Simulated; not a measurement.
# VF6Cs2Tl, a composed functional: a self-consistent calculation at fixed positions

Program: an electronic-structure code (development build), plane waves with its own PAW datasets. The cell is a slab in vacuum. It was generated, and needn't be a real material.

## Input

Lengths are in Å, energies in eV and positions fractional. Keys for the starting density, mixing and convergence are left out.

```yaml
crystal:
  lattice:
    - [6.58864, 0.0, 0.0]
    - [-0.138144, -6.616239, 0.0]
    - [0.0, 0.0, 13.50212]
  atoms:
    - { symbol: V, position: [0.400281, 0.603473, 0.271496] }
    - { symbol: F, position: [0.887139, 0.107433, 0.072732] }
    - { symbol: F, position: [0.610098, 0.80989, 0.276349] }
    - { symbol: F, position: [0.407951, 0.606729, 0.128045] }
    - { symbol: F, position: [0.179484, 0.386952, 0.270905] }
    - { symbol: F, position: [0.610766, 0.389971, 0.27045] }
    - { symbol: F, position: [0.195588, 0.823688, 0.279178] }
    - { symbol: Cs, position: [0.400607, 0.108619, 0.103091] }
    - { symbol: Cs, position: [0.891716, 0.614807, 0.102925] }
    - { symbol: Tl, position: [0.892463, 0.101367, 0.268383] }
kpoints:
  mp_grid: { grid: [3, 3, 1], shift: [0.5, 0.0, 0.0] }
magnetization:
  spin_polarized: false
scf:
  occupations: { method: fermi_dirac }
  lower_state_search: "off"
hamiltonian:
  pseudopotentials: { kind: paw }
  xc: { exchange: { pbe: 0.77, b88: 0.23 }, correlation: pbe }
basis:
  ecutwfc: 420
```

## Result

- Free energy: -30579.5752 eV per cell, -3057.9575 eV per atom (its zero depends on the PAW datasets)
- Energy extrapolated to zero smearing: -30579.3928 eV per cell
- Valence electrons: 86
- k-points at the start of the run: 5
- Spin: not polarised

Electrons near each atom are the smooth valence density's integral over a sphere (radii in Å: V 1.40, F 0.96, Cs 1.40, Tl 1.40). The spheres may overlap, only waves up to 11 Å⁻¹ are summed, and the values aren't ionic charges.

| Atom | Electrons |
|---|---|
| V 1 | 12.45 |
| F 2 | 6.63 |
| F 3 | 6.69 |
| F 4 | 6.68 |
| F 5 | 6.67 |
| F 6 | 6.67 |
| F 7 | 6.67 |
| Cs 8 | 6.68 |
| Cs 9 | 6.68 |
| Tl 10 | 11.13 |

Long-wave Fourier components of the smooth valence density, as its integral over the cell times exp(-iG·r), in electrons:

| h k l | d, Å | Re | Im |
|---|---|---|---|
| 0 0 1 | 13.502 | 17.0 | -70.7 |
| 0 0 2 | 6.751 | -40.1 | -11.9 |
| 0 1 0 | 6.616 | -4.67 | 3.96 |
| 1 0 0 | 6.587 | -6.40 | -2.45 |
| 0 1 1 | 5.941 | 6.85 | 4.37 |
| 0 1 -1 | 5.941 | -3.21 | -8.28 |
| 1 0 1 | 5.920 | -2.53 | 10.1 |
| 1 0 -1 | 5.920 | 5.60 | -5.15 |
| 0 1 2 | 4.725 | 7.13 | -6.24 |
| 0 1 -2 | 4.725 | 9.60 | -5.93 |
| 1 -1 0 | 4.718 | 6.76 | 22.4 |
| 1 0 2 | 4.715 | 10.3 | 6.12 |
| 1 0 -2 | 4.715 | 7.21 | 6.35 |
| 1 1 0 | 4.620 | 23.3 | -1.00 |

This state isn't known to be the ground state.
